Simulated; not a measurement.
# Sc2Ce2Si2, PBE: a self-consistent calculation at fixed positions

Program: an electronic-structure code (development build), plane waves with its own PAW datasets. The cell is strained, with displaced atoms. It was generated, and needn't be a real material.

## Input

Lengths are in Å, energies in eV and positions fractional. Keys for the starting density, mixing and convergence are left out.

```yaml
crystal:
  lattice:
    - [-0.102533, 4.206621, -0.010331]
    - [4.254395, -0.102533, -0.005393]
    - [2.085839, 2.071022, -7.680714]
  atoms:
    - { symbol: Sc, position: [0.499967, 0.024176, 0.007375] }
    - { symbol: Sc, position: [0.997357, 0.505778, 0.998787] }
    - { symbol: Ce, position: [0.331266, 0.332937, 0.347194] }
    - { symbol: Ce, position: [0.681794, 0.68891, 0.657603] }
    - { symbol: Si, position: [0.120436, 0.146828, 0.753809] }
    - { symbol: Si, position: [0.874708, 0.892205, 0.24128] }
kpoints:
  mp_grid: { grid: [5, 5, 3], shift: [0.0, 0.5, 0.0] }
magnetization:
  spin_polarized: false
scf:
  occupations: { method: fermi_dirac }
  lower_state_search: "off"
hamiltonian:
  pseudopotentials: { kind: paw }
  xc: pbe
basis:
  ecutwfc: 420
```

## Result

- Free energy: -18697.6388 eV per cell, -3116.2731 eV per atom (its zero depends on the PAW datasets)
- Energy extrapolated to zero smearing: -18697.3682 eV per cell
- Valence electrons: 54
- k-points at the start of the run: 38
- Spin: not polarised

Electrons near each atom are the smooth valence density's integral over a sphere (radii in Å: Sc 1.40, Ce 1.40, Si 1.40). The spheres may overlap, only waves up to 11 Å⁻¹ are summed, and the values aren't ionic charges.

| Atom | Electrons |
|---|---|
| Sc 1 | 9.70 |
| Sc 2 | 9.69 |
| Ce 3 | 9.35 |
| Ce 4 | 9.35 |
| Si 5 | 3.40 |
| Si 6 | 3.42 |

Long-wave Fourier components of the smooth valence density, as its integral over the cell times exp(-iG·r), in electrons:

| h k l | d, Å | Re | Im |
|---|---|---|---|
| 0 0 1 | 7.673 | 8.70 | -0.21 |
| 0 1 1 | 4.099 | -3.92 | -1.11 |
| 0 1 0 | 4.093 | -3.22 | -0.87 |
| 1 0 1 | 4.059 | -3.63 | 1.04 |
| 1 0 0 | 4.048 | -3.23 | 0.44 |
| 0 0 2 | 3.836 | 6.46 | -0.58 |
| 0 1 2 | 3.274 | 8.32 | -2.37 |
| 0 1 -1 | 3.265 | 8.28 | -0.69 |
| 1 0 2 | 3.255 | 8.43 | 0.01 |
| 1 0 -1 | 3.239 | 8.31 | -0.52 |
| 1 -1 0 | 3.064 | -1.00 | -0.71 |
| 1 1 1 | 2.919 | -1.63 | 0.03 |
| 1 -1 1 | 2.847 | -16.7 | -1.06 |
| 1 -1 -1 | 2.844 | -16.2 | -1.63 |

This state isn't known to be the ground state.
